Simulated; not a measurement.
# O6Ti2Co2, a composed functional: a self-consistent calculation at fixed positions

Program: an electronic-structure code (development build), plane waves with its own PAW datasets. The cell matches entry 1535275 of the Crystallography Open Database, at 1.014 times its volume per atom.

## Input

Lengths are in Å, energies in eV and positions fractional. Keys for the starting density, mixing and convergence are left out.

```yaml
crystal:
  lattice:
    - [2.336543, -4.504759, 0.0]
    - [0.0, 2.858338, -4.193108]
    - [3.174228, 4.504759, 0.0]
  atoms:
    - { symbol: O, position: [0.49, 0.72, 0.64] }
    - { symbol: O, position: [0.28, 0.13, 0.64] }
    - { symbol: O, position: [0.87, 0.51, 0.64] }
    - { symbol: O, position: [0.51, 0.28, 0.36] }
    - { symbol: O, position: [0.72, 0.87, 0.36] }
    - { symbol: O, position: [0.13, 0.49, 0.36] }
    - { symbol: Ti, position: [0.151, 0.849, 0.453] }
    - { symbol: Ti, position: [0.849, 0.151, 0.547] }
    - { symbol: Co, position: [0.35, 0.65, 0.05] }
    - { symbol: Co, position: [0.65, 0.35, 0.95] }
kpoints:
  mp_grid: { grid: [3, 3, 2], shift: [0, 0, 0] }
magnetization:
  spin_polarized: false
scf:
  occupations: { method: gaussian, width: 0.0465 }
hamiltonian:
  pseudopotentials: { kind: paw }
  xc: { exchange: pbe, correlation: pbe, exx: { coeff: 0.154 } }
basis:
  ecutwfc: 420
```

## Result

The hybrid ran on the mesh above. Its free energy and density were then corrected to a 4×4×4 mesh, by adding the change that a PBE run showed between the two meshes.

- Free energy: -18645.3665 eV per cell, -1864.5366 eV per atom (its zero depends on the PAW datasets)
- Valence electrons: 94
- k-points at the start of the run: 10
- Spin: not polarised

Electrons near each atom are the smooth valence density's integral over a sphere (radii in Å: O 0.95, Ti 1.40, Co 1.39). The spheres may overlap, only waves up to 11 Å⁻¹ are summed, and the values aren't ionic charges.

| Atom | Electrons |
|---|---|
| O 1 | 5.75 |
| O 2 | 5.75 |
| O 3 | 5.75 |
| O 4 | 5.75 |
| O 5 | 5.75 |
| O 6 | 5.75 |
| Ti 7 | 12.48 |
| Ti 8 | 12.48 |
| Co 9 | 16.28 |
| Co 10 | 16.28 |

Long-wave Fourier components of the smooth valence density, as its integral over the cell times exp(-iG·r), in electrons:

| h k l | d, Å | Re | Im |
|---|---|---|---|
| 0 0 1 | 4.667 | -10.4 | 0.00 |
| 0 1 0 | 4.193 | -11.7 | 0.00 |
| 1 -1 -1 | 4.193 | -11.8 | 0.00 |
| 1 0 0 | 4.193 | -11.7 | 0.00 |
| 0 1 1 | 3.722 | -13.3 | 0.00 |
| 1 -1 0 | 3.722 | -13.3 | 0.00 |
| 1 0 -1 | 3.722 | -13.3 | 0.00 |
| 1 0 1 | 2.738 | -25.1 | 0.00 |
| 0 1 -1 | 2.738 | -25.2 | 0.00 |
| 1 -1 -2 | 2.738 | -25.2 | 0.00 |
| 1 1 0 | 2.537 | 24.6 | 0.00 |
| 1 -2 -1 | 2.537 | 24.7 | 0.00 |
| 2 -1 -1 | 2.537 | 24.8 | 0.00 |
| 0 1 2 | 2.362 | 3.48 | 0.00 |

This state isn't known to be the ground state.
